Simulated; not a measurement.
# Na2Au2O4, PBE: a self-consistent calculation at fixed positions

Program: an electronic-structure code (development build), plane waves with its own PAW datasets. The cell matches entry 8101055 of the Crystallography Open Database, at 1.026 times its volume per atom.

## Input

Lengths are in Å, energies in eV and positions fractional. Keys for the starting density, mixing and convergence are left out.

```yaml
crystal:
  lattice:
    - [3.928938, 0.0, 0.0]
    - [1.964469, -5.735164, 0.0]
    - [0.0, 0.0, -5.733652]
  atoms:
    - { symbol: Na, position: [0.312, 0.376, 0.75] }
    - { symbol: Na, position: [0.688, 0.624, 0.25] }
    - { symbol: Au, position: [0.984, 0.032, 0.75] }
    - { symbol: Au, position: [0.016, 0.968, 0.25] }
    - { symbol: O, position: [0.118, 0.764, 0.0] }
    - { symbol: O, position: [0.882, 0.236, 0.5] }
    - { symbol: O, position: [0.882, 0.236, 0.0] }
    - { symbol: O, position: [0.118, 0.764, 0.5] }
kpoints:
  mp_grid: { grid: [5, 3, 3], shift: [0.0, 0.0, 0.0] }
magnetization:
  spin_polarized: false
scf:
  occupations: { method: fermi_dirac, width: 0.0122 }
  lower_state_search: "off"
hamiltonian:
  pseudopotentials: { kind: paw }
  xc: pbe
basis:
  ecutwfc: 420
```

## Result

- Free energy: -31535.3905 eV per cell, -3941.9238 eV per atom (its zero depends on the PAW datasets)
- Energy extrapolated to zero smearing: -31535.3905 eV per cell
- Valence electrons: 80
- k-points at the start of the run: 16
- Spin: not polarised

Electrons near each atom are the smooth valence density's integral over a sphere (radii in Å: Na 1.40, Au 1.40, O 0.95). The spheres may overlap, only waves up to 11 Å⁻¹ are summed, and the values aren't ionic charges.

| Atom | Electrons |
|---|---|
| Na 1 | 8.28 |
| Na 2 | 8.28 |
| Au 3 | 18.59 |
| Au 4 | 18.59 |
| O 5 | 5.70 |
| O 6 | 5.70 |
| O 7 | 5.70 |
| O 8 | 5.70 |

Long-wave Fourier components of the smooth valence density, as its integral over the cell times exp(-iG·r), in electrons:

| h k l | d, Å | Re | Im |
|---|---|---|---|
| 0 1 0 | 5.735 | 22.5 | 0.00 |
| 0 1 1 | 4.055 | 16.0 | 0.00 |
| 0 1 -1 | 4.055 | -16.0 | 0.00 |
| 1 0 0 | 3.717 | 36.0 | 0.00 |
| 1 1 0 | 3.717 | 36.0 | 0.00 |
| 1 0 1 | 3.119 | 10.1 | 0.00 |
| 1 0 -1 | 3.119 | -10.1 | 0.00 |
| 1 1 1 | 3.119 | -10.1 | 0.00 |
| 1 1 -1 | 3.119 | 10.1 | 0.00 |
| 0 2 0 | 2.868 | 3.47 | 0.00 |
| 0 0 2 | 2.867 | -17.9 | 0.00 |
| 1 2 0 | 2.740 | 21.8 | 0.00 |
| 1 -1 0 | 2.740 | 21.8 | 0.00 |
| 0 2 1 | 2.565 | -4.56 | 0.00 |

This state isn't known to be the ground state.
